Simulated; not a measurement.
# Ho4Ge8Ir4, a composed functional: a self-consistent calculation at fixed positions

Program: an electronic-structure code (development build), plane waves with its own PAW datasets. The cell is strained, with displaced atoms. It was generated, and needn't be a real material.

## Input

Lengths are in Å, energies in eV and positions fractional. Keys for the starting density, mixing and convergence are left out.

```yaml
crystal:
  lattice:
    - [-0.120117, 0.022768, 8.55894]
    - [4.27165, -0.010107, -0.057796]
    - [2.176851, 8.04694, -4.287738]
  atoms:
    - { symbol: Ho, position: [0.237426, 0.976828, 0.006116] }
    - { symbol: Ho, position: [0.730496, 0.960365, 0.002629] }
    - { symbol: Ge, position: [0.105137, 0.425283, 0.16431] }
    - { symbol: Ge, position: [0.943274, 0.57733, 0.825345] }
    - { symbol: Ge, position: [0.586922, 0.392756, 0.166864] }
    - { symbol: Ge, position: [0.431382, 0.572164, 0.804109] }
    - { symbol: Ho, position: [0.714046, 0.800144, 0.431848] }
    - { symbol: Ho, position: [0.271903, 0.245194, 0.543895] }
    - { symbol: Ge, position: [0.684817, 0.200694, 0.601672] }
    - { symbol: Ge, position: [0.04268, 0.812803, 0.399052] }
    - { symbol: Ge, position: [0.343549, 0.770979, 0.409259] }
    - { symbol: Ge, position: [0.97873, 0.264494, 0.605653] }
    - { symbol: Ir, position: [0.381511, 0.306299, 0.314354] }
    - { symbol: Ir, position: [0.123061, 0.662757, 0.715786] }
    - { symbol: Ir, position: [0.658515, 0.635286, 0.74931] }
    - { symbol: Ir, position: [0.892261, 0.366342, 0.288245] }
kpoints:
  mp_grid: { grid: [3, 4, 3], shift: [0.5, 0.0, 0.5] }
magnetization:
  spin_polarized: false
scf:
  occupations: { method: fermi_dirac }
  lower_state_search: standard
hamiltonian:
  pseudopotentials: { kind: paw }
  xc: { exchange: r2scan, correlation: pbesol }
basis:
  ecutwfc: 500
```

## Result

- Free energy: -127677.5203 eV per cell, -7979.8450 eV per atom (its zero depends on the PAW datasets)
- Energy extrapolated to zero smearing: -127676.7606 eV per cell
- Valence electrons: 264
- k-points at the start of the run: 19
- Spin: not polarised

Electrons near each atom are the smooth valence density's integral over a sphere (radii in Å: Ho 1.40, Ge 1.40, Ir 1.40). The spheres may overlap, only waves up to 11 Å⁻¹ are summed, and the values aren't ionic charges.

| Atom | Electrons |
|---|---|
| Ho 1 | 18.86 |
| Ho 2 | 18.87 |
| Ge 3 | 13.57 |
| Ge 4 | 13.77 |
| Ge 5 | 13.20 |
| Ge 6 | 13.47 |
| Ho 7 | 19.09 |
| Ho 8 | 19.28 |
| Ge 9 | 13.28 |
| Ge 10 | 13.45 |
| Ge 11 | 13.53 |
| Ge 12 | 13.55 |
| Ir 13 | 16.59 |
| Ir 14 | 16.54 |
| Ir 15 | 16.44 |
| Ir 16 | 16.34 |

Long-wave Fourier components of the smooth valence density, as its integral over the cell times exp(-iG·r), in electrons:

| h k l | d, Å | Re | Im |
|---|---|---|---|
| 0 0 1 | 8.063 | -29.8 | -0.07 |
| 1 0 0 | 7.574 | 8.12 | -1.72 |
| 1 0 -1 | 7.542 | 2.28 | 1.77 |
| 1 0 1 | 4.562 | -9.08 | 8.70 |
| 1 0 -2 | 4.541 | -3.64 | -0.09 |
| 2 0 -1 | 4.278 | -17.4 | -14.3 |
| 0 1 0 | 4.133 | -21.8 | 2.22 |
| 0 1 1 | 4.123 | -16.4 | 0.64 |
| 0 0 2 | 4.032 | 0.02 | 7.39 |
| 1 -1 -1 | 3.864 | -3.16 | -4.58 |
| 2 0 0 | 3.787 | -29.4 | -13.5 |
| 1 1 0 | 3.780 | -15.3 | 3.99 |
| 2 0 -2 | 3.771 | -13.7 | -10.8 |
| 1 -1 0 | 3.493 | 5.43 | 0.56 |

This state isn't known to be the ground state.
